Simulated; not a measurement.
# NdAg2In, r2SCAN: a self-consistent calculation at fixed positions

Program: an electronic-structure code (development build), plane waves with its own PAW datasets. The cell is strained, with displaced atoms. It was generated, and needn't be a real material.

## Input

Lengths are in Å, energies in eV and positions fractional. Keys for the starting density, mixing and convergence are left out.

```yaml
crystal:
  lattice:
    - [0.041844, 3.606226, 3.597694]
    - [3.581065, 0.112703, 3.526835]
    - [3.63511, 3.589413, 0.058657]
  atoms:
    - { symbol: Nd, position: [0.496814, 0.503504, 0.526016] }
    - { symbol: Ag, position: [0.194332, 0.285034, 0.230041] }
    - { symbol: Ag, position: [0.686318, 0.776607, 0.834645] }
    - { symbol: In, position: [0.977731, 0.07353, 0.926889] }
kpoints:
  mp_grid: { grid: [5, 5, 5], shift: [0.5, 0.5, 0.0] }
magnetization:
  spin_polarized: false
scf:
  occupations: { method: gaussian, width: 0.0241 }
  lower_state_search: standard
hamiltonian:
  pseudopotentials: { kind: paw }
  xc: r2scan
basis:
  ecutwfc: 500
```

## Result

- Free energy: -28162.7672 eV per cell, -7040.6918 eV per atom (its zero depends on the PAW datasets)
- Energy extrapolated to zero smearing: -28162.7623 eV per cell
- Valence electrons: 65
- k-points at the start of the run: 63
- Spin: not polarised

Electrons near each atom are the smooth valence density's integral over a sphere (radii in Å: Nd 1.40, Ag 1.40, In 1.40). The spheres may overlap, only waves up to 11 Å⁻¹ are summed, and the values aren't ionic charges.

| Atom | Electrons |
|---|---|
| Nd 1 | 11.58 |
| Ag 2 | 18.15 |
| Ag 3 | 18.17 |
| In 4 | 11.50 |

Long-wave Fourier components of the smooth valence density, as its integral over the cell times exp(-iG·r), in electrons:

| h k l | d, Å | Re | Im |
|---|---|---|---|
| 1 1 1 | 4.185 | -7.79 | 3.02 |
| 1 0 0 | 4.121 | -0.25 | 0.88 |
| 0 0 1 | 4.093 | 9.25 | 3.71 |
| 0 1 0 | 4.011 | -1.16 | -3.86 |
| 0 1 1 | 3.586 | -8.40 | 8.97 |
| 1 0 1 | 3.539 | -11.6 | -0.86 |
| 1 1 0 | 3.531 | -11.6 | -7.82 |
| 1 1 2 | 2.554 | 27.9 | -2.13 |
| 2 1 1 | 2.547 | 31.3 | 8.38 |
| 1 0 -1 | 2.521 | 28.1 | 10.1 |
| 1 2 1 | 2.511 | 31.5 | -7.45 |
| 1 -1 0 | 2.486 | 28.2 | 15.3 |
| 0 1 -1 | 2.455 | 28.4 | -4.01 |
| 1 2 2 | 2.178 | 10.9 | -2.10 |

This state isn't known to be the ground state.
